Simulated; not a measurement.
# Pt3Ca3Pb3, r2SCAN: a self-consistent calculation at fixed positions

Program: an electronic-structure code (development build), plane waves with its own PAW datasets. The cell is a known structure type with other elements put in, then strained and with its atoms displaced. It was generated, and needn't be a real material.

## Input

Lengths are in Å, energies in eV and positions fractional. Keys for the starting density, mixing and convergence are left out.

```yaml
crystal:
  lattice:
    - [8.203283, 0.045862, -0.118629]
    - [-4.061924, 6.926838, 0.127911]
    - [-0.058717, 0.039205, 3.880717]
  atoms:
    - { symbol: Pt, position: [0.352631, 0.675253, 0.02659] }
    - { symbol: Pt, position: [0.633236, 0.321058, 0.979839] }
    - { symbol: Ca, position: [0.616638, 0.003845, 0.531323] }
    - { symbol: Ca, position: [0.372668, 0.357754, 0.515283] }
    - { symbol: Ca, position: [0.005911, 0.608598, 0.531488] }
    - { symbol: Pb, position: [0.278217, 0.019719, 0.002686] }
    - { symbol: Pb, position: [0.719143, 0.730714, 0.97603] }
    - { symbol: Pb, position: [0.98893, 0.244045, 0.949567] }
    - { symbol: Pt, position: [0.015133, 0.0337, 0.560846] }
kpoints:
  mp_grid: { grid: [3, 3, 5], shift: [0.0, 0.5, 0.5] }
magnetization:
  spin_polarized: false
scf:
  occupations: { method: fermi_dirac }
  lower_state_search: "off"
hamiltonian:
  pseudopotentials: { kind: paw }
  xc: r2scan
basis:
  ecutwfc: 500
```

## Result

- Free energy: -78843.1711 eV per cell, -8760.3523 eV per atom (its zero depends on the PAW datasets)
- Energy extrapolated to zero smearing: -78843.0967 eV per cell
- Valence electrons: 126
- k-points at the start of the run: 23
- Spin: not polarised

Electrons near each atom are the smooth valence density's integral over a sphere (radii in Å: Pt 1.40, Ca 1.40, Pb 1.40). The spheres may overlap, only waves up to 11 Å⁻¹ are summed, and the values aren't ionic charges.

| Atom | Electrons |
|---|---|
| Pt 1 | 16.89 |
| Pt 2 | 16.96 |
| Ca 3 | 8.45 |
| Ca 4 | 8.54 |
| Ca 5 | 8.34 |
| Pb 6 | 12.16 |
| Pb 7 | 12.07 |
| Pb 8 | 12.27 |
| Pt 9 | 17.20 |

Long-wave Fourier components of the smooth valence density, as its integral over the cell times exp(-iG·r), in electrons:

| h k l | d, Å | Re | Im |
|---|---|---|---|
| 1 0 0 | 7.099 | -0.72 | -2.44 |
| 1 -1 0 | 7.026 | 9.09 | 2.00 |
| 0 1 0 | 6.948 | 9.11 | -6.70 |
| 2 -1 0 | 4.100 | 17.0 | 8.27 |
| 1 1 0 | 4.054 | 17.4 | -8.30 |
| 1 -2 0 | 4.013 | 23.0 | 2.59 |
| 0 0 1 | 3.879 | 21.7 | 11.9 |
| 2 0 0 | 3.550 | 6.63 | -2.29 |
| 2 -2 0 | 3.513 | -4.25 | 1.98 |
| 0 2 0 | 3.474 | -6.35 | -10.5 |
| 1 -1 -1 | 3.448 | -10.2 | -6.04 |
| 1 0 -1 | 3.426 | -14.7 | -5.57 |
| 0 1 1 | 3.416 | -6.31 | 6.99 |
| 1 0 1 | 3.382 | -23.0 | 8.47 |

This state isn't known to be the ground state.
